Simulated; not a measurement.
# Au2Sm2, r2SCAN +U: a self-consistent calculation at fixed positions

Program: an electronic-structure code (development build), plane waves with its own PAW datasets. The cell matches entry 1510300 of the Crystallography Open Database, at 1.003 times its volume per atom.

## Input

Lengths are in Å, energies in eV and positions fractional. Keys for the starting density, mixing and convergence are left out.

```yaml
crystal:
  lattice:
    - [3.62464828, 3.62464828, 0.0]
    - [3.62464828, -3.62464828, 0.0]
    - [0.0, 0.0, 3.62464828]
  atoms:
    - { symbol: Au, position: [0.0, 0.0, 0.0], spin: 0.0 }
    - { symbol: Au, position: [0.5, 0.5, 0.0], spin: 0.0 }
    - { symbol: Sm, position: [0.0, 0.5, 0.5], spin: 5.0 }
    - { symbol: Sm, position: [0.5, 0.0, 0.5], spin: 5.0 }
kpoints:
  mp_grid: { grid: [4, 4, 5], shift: [0.5, 0.5, 0.5] }
magnetization:
  spin_polarized: true
scf:
  occupations: { method: fermi_dirac }
hamiltonian:
  pseudopotentials: { kind: paw }
  xc: r2scan
  hubbard:
    projectors: all-electron-ortho-atomic
    sites: [{ species: Sm, l: f, u_eff: 4.14 }]
basis:
  ecutwfc: 500
```

## Result

- Free energy: -42845.8879 eV per cell, -10711.4720 eV per atom (its zero depends on the PAW datasets)
- Energy extrapolated to zero smearing: -42845.8515 eV per cell
- Valence electrons: 70
- k-points at the start of the run: 9
- Spin: collinear
- Total spin moment of the cell: about 12.7 μB

Electrons near each atom are the smooth valence density's integral over a sphere (radii in Å: Au 1.40, Sm 1.40). The spheres may overlap, only waves up to 11 Å⁻¹ are summed, and the values aren't ionic charges. The spin moments are the program's own, from other spheres that don't overlap.

| Atom | Electrons | Spin moment, μB |
|---|---|---|
| Au 1 | 17.94 | 0.05 |
| Au 2 | 17.94 | 0.05 |
| Sm 3 | 13.90 | 5.94 |
| Sm 4 | 13.90 | 5.94 |

Long-wave Fourier components of the smooth valence density, as its integral over the cell times exp(-iG·r), in electrons:

| h k l | d, Å | Re | Im |
|---|---|---|---|
| 0 0 1 | 3.625 | 6.55 | 0.00 |
| 1 1 0 | 3.625 | 6.55 | 0.00 |
| 1 -1 0 | 3.625 | 6.55 | 0.00 |
| 0 2 0 | 2.563 | 35.0 | 0.00 |
| 1 1 1 | 2.563 | 35.0 | 0.00 |
| 1 1 -1 | 2.563 | 35.0 | 0.00 |
| 1 -1 1 | 2.563 | 35.0 | 0.00 |
| 1 -1 -1 | 2.563 | 35.0 | 0.00 |
| 2 0 0 | 2.563 | 35.0 | 0.00 |
| 0 2 1 | 2.093 | 3.57 | 0.00 |
| 0 2 -1 | 2.093 | 3.57 | 0.00 |
| 2 0 1 | 2.093 | 3.57 | 0.00 |
| 2 0 -1 | 2.093 | 3.57 | 0.00 |
| 0 0 2 | 1.812 | 20.5 | 0.00 |

This state isn't known to be the ground state. An open f shell has many self-consistent states, and a run often ends in a higher one.
